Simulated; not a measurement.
# Se4Ge4, a composed functional: a self-consistent calculation at fixed positions

Program: an electronic-structure code (development build), plane waves with its own PAW datasets. The cell is a known structure type with other elements put in, at an estimated volume, with no exact symmetry. It was generated, and needn't be a real material.

## Input

Lengths are in Å, energies in eV and positions fractional. Keys for the starting density, mixing and convergence are left out.

```yaml
crystal:
  lattice:
    - [11.12644371, -0.06527363, -0.34308904]
    - [-0.02270705, 3.81814391, 0.03304153]
    - [-0.14072567, 0.03895867, 4.39355923]
  atoms:
    - { symbol: Se, position: [0.848945, 0.219614, 0.486128] }
    - { symbol: Se, position: [0.647029, 0.750231, 0.981618] }
    - { symbol: Se, position: [0.353937, 0.256009, 0.011639] }
    - { symbol: Se, position: [0.155683, 0.743537, 0.492406] }
    - { symbol: Ge, position: [0.126961, 0.244735, 0.12986] }
    - { symbol: Ge, position: [0.388264, 0.746961, 0.6364] }
    - { symbol: Ge, position: [0.625252, 0.245206, 0.383452] }
    - { symbol: Ge, position: [0.880818, 0.759053, 0.871522] }
kpoints:
  mp_grid: { grid: [2, 5, 4], shift: [0.5, 0.5, 0.0] }
magnetization:
  spin_polarized: false
scf:
  occupations: { method: cold, width: 0.0111 }
  lower_state_search: "off"
hamiltonian:
  pseudopotentials: { kind: paw }
  xc:
    exchange: { pbe: { weight: 1.0, kappa: 0.933, mu: 0.1765 } }
    correlation: pbesol
basis:
  ecutwfc: 420
```

## Result

- Free energy: -38943.1270 eV per cell, -4867.8909 eV per atom (its zero depends on the PAW datasets)
- Energy extrapolated to zero smearing: -38943.1270 eV per cell
- Valence electrons: 120
- k-points at the start of the run: 20
- Spin: not polarised

Electrons near each atom are the smooth valence density's integral over a sphere (radii in Å: Se 1.40, Ge 1.40). The spheres may overlap, only waves up to 11 Å⁻¹ are summed, and the values aren't ionic charges.

| Atom | Electrons |
|---|---|
| Se 1 | 15.08 |
| Se 2 | 15.03 |
| Se 3 | 15.06 |
| Se 4 | 15.08 |
| Ge 5 | 12.72 |
| Ge 6 | 12.67 |
| Ge 7 | 12.69 |
| Ge 8 | 12.66 |

Long-wave Fourier components of the smooth valence density, as its integral over the cell times exp(-iG·r), in electrons:

| h k l | d, Å | Re | Im |
|---|---|---|---|
| 1 0 0 | 11.109 | -1.60 | 0.17 |
| 2 0 0 | 5.555 | -14.7 | 0.11 |
| 0 0 1 | 4.387 | -0.26 | -0.29 |
| 1 0 -1 | 4.170 | -5.52 | 1.12 |
| 1 0 1 | 3.995 | -9.50 | -3.33 |
| 0 1 0 | 3.817 | 2.48 | 0.20 |
| 3 0 0 | 3.703 | -2.41 | 0.21 |
| 1 -1 0 | 3.623 | 1.92 | 3.54 |
| 1 1 0 | 3.598 | 1.91 | 2.78 |
| 2 0 -1 | 3.553 | 28.4 | -1.55 |
| 2 0 1 | 3.342 | -25.3 | 3.28 |
| 2 -1 0 | 3.162 | -3.64 | -0.05 |
| 2 1 0 | 3.130 | 2.75 | 3.56 |
| 3 0 -1 | 2.921 | 23.6 | -1.79 |

This state isn't known to be the ground state.
